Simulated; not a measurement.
# Al2O2Cl, a composed functional: a self-consistent calculation at fixed positions

Program: an electronic-structure code (development build), plane waves with its own PAW datasets. The cell is a crystal's, with a point defect. It was generated, and needn't be a real material.

## Input

Lengths are in Å, energies in eV and positions fractional. Keys for the starting density, mixing and convergence are left out.

```yaml
crystal:
  lattice:
    - [3.591252, -0.005831, 0.009478]
    - [-0.005815, 3.64863, 0.002748]
    - [0.020081, 0.005839, 7.83241]
  atoms:
    - { symbol: Al, position: [0.002257, 0.500251, 0.070936] }
    - { symbol: Al, position: [0.500472, 0.990396, 0.930324] }
    - { symbol: O, position: [0.003474, 0.010776, 0.941122] }
    - { symbol: O, position: [0.495902, 0.509004, 0.05955] }
    - { symbol: Cl, position: [0.504249, 0.493839, 0.698993] }
kpoints:
  mp_grid: { grid: [5, 5, 3], shift: [0.5, 0.0, 0.5] }
magnetization:
  spin_polarized: false
scf:
  occupations: { method: gaussian, width: 0.1937 }
  lower_state_search: "off"
hamiltonian:
  pseudopotentials: { kind: paw }
  xc: { exchange: r2scan, correlation: pbesol }
basis:
  ecutwfc: 500
```

## Result

- Free energy: -3316.0108 eV per cell, -663.2022 eV per atom (its zero depends on the PAW datasets)
- Energy extrapolated to zero smearing: -3316.0049 eV per cell
- Valence electrons: 25
- k-points at the start of the run: 38
- Spin: not polarised

Electrons near each atom are the smooth valence density's integral over a sphere (radii in Å: Al 1.40, O 0.95, Cl 1.28). The spheres may overlap, only waves up to 11 Å⁻¹ are summed, and the values aren't ionic charges.

| Atom | Electrons |
|---|---|
| Al 1 | 3.07 |
| Al 2 | 3.13 |
| O 3 | 5.91 |
| O 4 | 5.92 |
| Cl 5 | 6.25 |

Long-wave Fourier components of the smooth valence density, as its integral over the cell times exp(-iG·r), in electrons:

| h k l | d, Å | Re | Im |
|---|---|---|---|
| 0 0 1 | 7.832 | 12.6 | 5.99 |
| 0 0 2 | 3.916 | 4.82 | -2.84 |
| 0 1 0 | 3.649 | -4.51 | -0.17 |
| 1 0 0 | 3.591 | -4.27 | -0.14 |
| 0 1 1 | 3.309 | 1.58 | 0.18 |
| 0 1 -1 | 3.305 | 0.87 | -0.11 |
| 1 0 1 | 3.271 | 1.10 | -1.03 |
| 1 0 -1 | 3.258 | 1.31 | 0.50 |
| 0 1 2 | 2.672 | 2.72 | 7.80 |
| 0 1 -2 | 2.667 | 2.14 | -7.64 |
| 1 0 2 | 2.654 | 2.37 | 6.71 |
| 1 0 -2 | 2.640 | 2.29 | -7.12 |
| 0 0 3 | 2.611 | 5.99 | -1.74 |
| 1 -1 0 | 2.564 | 10.7 | 0.38 |

This state isn't known to be the ground state.
